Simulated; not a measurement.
# KOs4O8, PBE: a self-consistent calculation at fixed positions

Program: an electronic-structure code (development build), plane waves with its own PAW datasets. The cell is a known structure type with other elements put in, then strained and with its atoms displaced. It was generated, and needn't be a real material.

## Input

Lengths are in Å, energies in eV and positions fractional. Keys for the starting density, mixing and convergence are left out.

```yaml
crystal:
  lattice:
    - [-0.025065, -0.102354, 3.231063]
    - [5.028125, -5.086283, 1.737302]
    - [4.897417, 4.930511, -1.816283]
  atoms:
    - { symbol: K, position: [0.468705, 0.983236, 0.017201] }
    - { symbol: Os, position: [0.180232, 0.18162, 0.482751] }
    - { symbol: Os, position: [0.369501, 0.481125, 0.180847] }
    - { symbol: Os, position: [0.889085, 0.794372, 0.502713] }
    - { symbol: Os, position: [0.6389, 0.511981, 0.813908] }
    - { symbol: O, position: [0.272399, 0.957589, 0.349281] }
    - { symbol: O, position: [0.173031, 0.637315, 0.979145] }
    - { symbol: O, position: [0.852427, 0.034417, 0.654354] }
    - { symbol: O, position: [0.81611, 0.3791, 0.028373] }
    - { symbol: O, position: [0.160884, 0.384483, 0.712004] }
    - { symbol: O, position: [0.587903, 0.284047, 0.376262] }
    - { symbol: O, position: [0.855832, 0.614375, 0.292512] }
    - { symbol: O, position: [0.439939, 0.692465, 0.586549] }
kpoints:
  mp_grid: { grid: [6, 3, 3], shift: [0.0, 0.0, 0.5] }
magnetization:
  spin_polarized: true
scf:
  occupations: { method: fermi_dirac }
hamiltonian:
  pseudopotentials: { kind: paw }
  xc: pbe
total_charge: -1
basis:
  ecutwfc: 420
```

## Result

- Free energy: -51589.4736 eV per cell, -3968.4210 eV per atom (its zero depends on the PAW datasets)
- Energy extrapolated to zero smearing: -51589.3499 eV per cell
- Valence electrons: 122
- k-points at the start of the run: 28
- Spin: collinear, with every site's spin moment under 0.01 μB

Electrons near each atom are the smooth valence density's integral over a sphere (radii in Å: K 1.40, Os 1.40, O 0.95). The spheres may overlap, only waves up to 11 Å⁻¹ are summed, and the values aren't ionic charges.

| Atom | Electrons |
|---|---|
| K 1 | 7.86 |
| Os 2 | 15.58 |
| Os 3 | 15.89 |
| Os 4 | 15.94 |
| Os 5 | 15.79 |
| O 6 | 5.80 |
| O 7 | 5.88 |
| O 8 | 5.68 |
| O 9 | 5.95 |
| O 10 | 5.76 |
| O 11 | 5.91 |
| O 12 | 5.82 |
| O 13 | 6.00 |

Long-wave Fourier components of the smooth valence density, as its integral over the cell times exp(-iG·r), in electrons:

| h k l | d, Å | Re | Im |
|---|---|---|---|
| 0 1 0 | 7.122 | -19.3 | 1.36 |
| 0 0 1 | 6.896 | -16.1 | -3.10 |
| 0 1 1 | 4.960 | -23.1 | -1.90 |
| 0 1 -1 | 4.948 | -19.0 | 0.66 |
| 0 2 0 | 3.561 | 11.7 | -1.00 |
| 0 0 2 | 3.448 | 11.4 | 0.63 |
| 0 2 1 | 3.167 | 28.8 | 6.12 |
| 0 2 -1 | 3.161 | 25.4 | 3.29 |
| 1 1 -1 | 3.127 | 0.40 | -4.36 |
| 0 1 2 | 3.107 | 22.0 | 4.52 |
| 0 1 -2 | 3.100 | 17.7 | 3.12 |
| 1 0 -1 | 3.083 | -3.85 | -1.72 |
| 1 1 0 | 3.052 | 0.76 | -1.40 |
| 1 0 0 | 3.010 | -2.89 | -3.38 |

This state isn't known to be the ground state.
